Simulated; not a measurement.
# Pd4Cu2O8, PBE +U: a self-consistent calculation at fixed positions

Program: an electronic-structure code (development build), plane waves with its own PAW datasets. The cell is a known structure type with other elements put in, at an estimated volume. It was generated, and needn't be a real material.

## Input

Lengths are in Å, energies in eV and positions fractional. Keys for the starting density, mixing and convergence are left out.

```yaml
crystal:
  lattice:
    - [0.0, 4.35091336, 4.35091336]
    - [4.35091336, 0.0, 4.35091336]
    - [4.35091336, 4.35091336, 0.0]
  atoms:
    - { symbol: Pd, position: [0.5, 0.5, 0.5] }
    - { symbol: Pd, position: [0.0, 0.5, 0.5] }
    - { symbol: Pd, position: [0.5, 0.5, 0.0] }
    - { symbol: Pd, position: [0.5, 0.0, 0.5] }
    - { symbol: Cu, position: [0.125, 0.125, 0.125] }
    - { symbol: Cu, position: [0.875, 0.875, 0.875] }
    - { symbol: O, position: [0.23064, 0.23064, 0.23064] }
    - { symbol: O, position: [0.19192, 0.76936, 0.76936] }
    - { symbol: O, position: [0.23064, 0.23064, 0.80808] }
    - { symbol: O, position: [0.76936, 0.19192, 0.76936] }
    - { symbol: O, position: [0.80808, 0.23064, 0.23064] }
    - { symbol: O, position: [0.76936, 0.76936, 0.76936] }
    - { symbol: O, position: [0.23064, 0.80808, 0.23064] }
    - { symbol: O, position: [0.76936, 0.76936, 0.19192] }
kpoints:
  mp_grid: { grid: [4, 4, 4], shift: [0.0, 0.0, 0.0] }
magnetization:
  spin_polarized: true
scf:
  occupations: { method: cold, width: 0.1156 }
hamiltonian:
  pseudopotentials: { kind: paw }
  xc: pbe
  hubbard:
    projectors: all-electron-ortho-atomic
    sites: [{ species: Cu, l: d, u_eff: 2.61 }]
basis:
  ecutwfc: 420
```

## Result

- Free energy: -45652.4808 eV per cell, -3260.8915 eV per atom (its zero depends on the PAW datasets)
- Energy extrapolated to zero smearing: -45652.4779 eV per cell
- Valence electrons: 158
- k-points at the start of the run: 8
- Spin: collinear
- Total spin moment of the cell: about 0.7 μB

Electrons near each atom are the smooth valence density's integral over a sphere (radii in Å: Pd 1.40, Cu 1.40, O 0.95). The spheres may overlap, only waves up to 11 Å⁻¹ are summed, and the values aren't ionic charges. The spin moments are the program's own, from other spheres that don't overlap.

| Atom | Electrons | Spin moment, μB |
|---|---|---|
| Pd 1 | 16.92 | 0.13 |
| Pd 2 | 16.92 | 0.13 |
| Pd 3 | 16.92 | 0.13 |
| Pd 4 | 16.92 | 0.13 |
| Cu 5 | 22.95 | -0.02 |
| Cu 6 | 22.95 | -0.02 |
| O 7 | 5.69 | 0.02 |
| O 8 | 5.69 | 0.02 |
| O 9 | 5.69 | 0.02 |
| O 10 | 5.69 | 0.02 |
| O 11 | 5.69 | 0.02 |
| O 12 | 5.69 | 0.02 |
| O 13 | 5.69 | 0.02 |
| O 14 | 5.69 | 0.02 |

Long-wave Fourier components of the smooth valence density, as its integral over the cell times exp(-iG·r), in electrons:

| h k l | d, Å | Re | Im |
|---|---|---|---|
| 0 0 1 | 5.024 | 1.43 | 0.00 |
| 0 1 0 | 5.024 | 1.43 | 0.00 |
| 1 0 0 | 5.024 | 1.43 | 0.00 |
| 1 1 1 | 5.024 | -1.43 | 0.00 |
| 0 1 -1 | 3.077 | 31.0 | 0.00 |
| 1 0 -1 | 3.077 | 31.0 | 0.00 |
| 1 1 2 | 3.077 | -31.0 | 0.00 |
| 1 -1 0 | 3.077 | 31.0 | 0.00 |
| 1 2 1 | 3.077 | -31.0 | 0.00 |
| 2 1 1 | 3.077 | -31.0 | 0.00 |
| 0 1 2 | 2.624 | -41.6 | 0.00 |
| 0 2 1 | 2.624 | -41.6 | 0.00 |
| 1 0 2 | 2.624 | -41.6 | 0.00 |
| 1 1 -1 | 2.624 | 41.6 | 0.00 |

This state isn't known to be the ground state.
